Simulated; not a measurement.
# Ca2Pt2F8O4, r2SCAN: a self-consistent calculation at fixed positions

Program: an electronic-structure code (development build), plane waves with its own PAW datasets. The cell is a known structure type with other elements put in, then strained and with its atoms displaced. It was generated, and needn't be a real material.

## Input

Lengths are in Å, energies in eV and positions fractional. Keys for the starting density, mixing and convergence are left out.

```yaml
crystal:
  lattice:
    - [4.972819, 0.010829, 0.000688]
    - [-2.338475, 6.411598, -0.051459]
    - [-0.597792, -1.709325, 6.828241]
  atoms:
    - { symbol: Ca, position: [0.360626, 0.387657, 0.222828] }
    - { symbol: Ca, position: [0.646938, 0.604746, 0.777371] }
    - { symbol: Pt, position: [0.996025, 0.821906, 0.336923] }
    - { symbol: Pt, position: [0.007938, 0.171743, 0.660903] }
    - { symbol: F, position: [0.23878, 0.689116, 0.299058] }
    - { symbol: F, position: [0.767388, 0.310465, 0.711237] }
    - { symbol: F, position: [0.214856, 0.029546, 0.209337] }
    - { symbol: F, position: [0.801598, 0.987851, 0.791046] }
    - { symbol: F, position: [0.739296, 0.675109, 0.117389] }
    - { symbol: F, position: [0.263682, 0.325414, 0.883782] }
    - { symbol: F, position: [0.232826, 0.366706, 0.539418] }
    - { symbol: F, position: [0.762261, 0.62366, 0.454447] }
    - { symbol: O, position: [0.787923, 0.248476, 0.14442] }
    - { symbol: O, position: [0.21356, 0.741774, 0.85131] }
    - { symbol: O, position: [0.229872, 0.99671, 0.592155] }
    - { symbol: O, position: [0.775581, 0.999863, 0.413685] }
kpoints:
  mp_grid: { grid: [4, 3, 3], shift: [0.0, 0.0, 0.5] }
magnetization:
  spin_polarized: false
scf:
  occupations: { method: methfessel_paxton, width: 0.1261 }
  lower_state_search: "off"
hamiltonian:
  pseudopotentials: { kind: paw }
  xc: r2scan
total_charge: 2
basis:
  ecutwfc: 500
```

## Result

- Free energy: -37468.0365 eV per cell, -2341.7523 eV per atom (its zero depends on the PAW datasets)
- Energy extrapolated to zero smearing: -37468.0318 eV per cell
- Valence electrons: 134
- k-points at the start of the run: 19
- Spin: not polarised

Electrons near each atom are the smooth valence density's integral over a sphere (radii in Å: Ca 1.40, Pt 1.40, F 0.96, O 0.95). The spheres may overlap, only waves up to 11 Å⁻¹ are summed, and the values aren't ionic charges.

| Atom | Electrons |
|---|---|
| Ca 1 | 8.35 |
| Ca 2 | 8.32 |
| Pt 3 | 18.45 |
| Pt 4 | 18.66 |
| F 5 | 6.84 |
| F 6 | 6.82 |
| F 7 | 6.71 |
| F 8 | 6.77 |
| F 9 | 6.84 |
| F 10 | 6.83 |
| F 11 | 6.81 |
| F 12 | 6.80 |
| O 13 | 5.14 |
| O 14 | 5.14 |
| O 15 | 5.56 |
| O 16 | 5.58 |

Long-wave Fourier components of the smooth valence density, as its integral over the cell times exp(-iG·r), in electrons:

| h k l | d, Å | Re | Im |
|---|---|---|---|
| 0 0 1 | 6.814 | -19.5 | -0.04 |
| 0 1 0 | 6.213 | 5.34 | -0.92 |
| 0 1 -1 | 5.299 | -33.3 | -0.85 |
| 1 0 0 | 4.609 | 27.1 | -0.37 |
| 1 -1 0 | 4.596 | 31.5 | -0.77 |
| 1 0 -1 | 4.156 | -7.91 | -0.23 |
| 0 1 1 | 4.107 | 13.7 | -0.17 |
| 1 -1 1 | 3.841 | -28.0 | -0.20 |
| 1 -1 -1 | 3.780 | 15.5 | 0.19 |
| 1 0 1 | 3.550 | -22.7 | 1.36 |
| 0 0 2 | 3.407 | -29.1 | 0.69 |
| 0 1 -2 | 3.364 | 24.8 | 1.66 |
| 1 1 -1 | 3.201 | -21.8 | -1.01 |
| 1 1 0 | 3.184 | 12.3 | -0.36 |

This state isn't known to be the ground state.
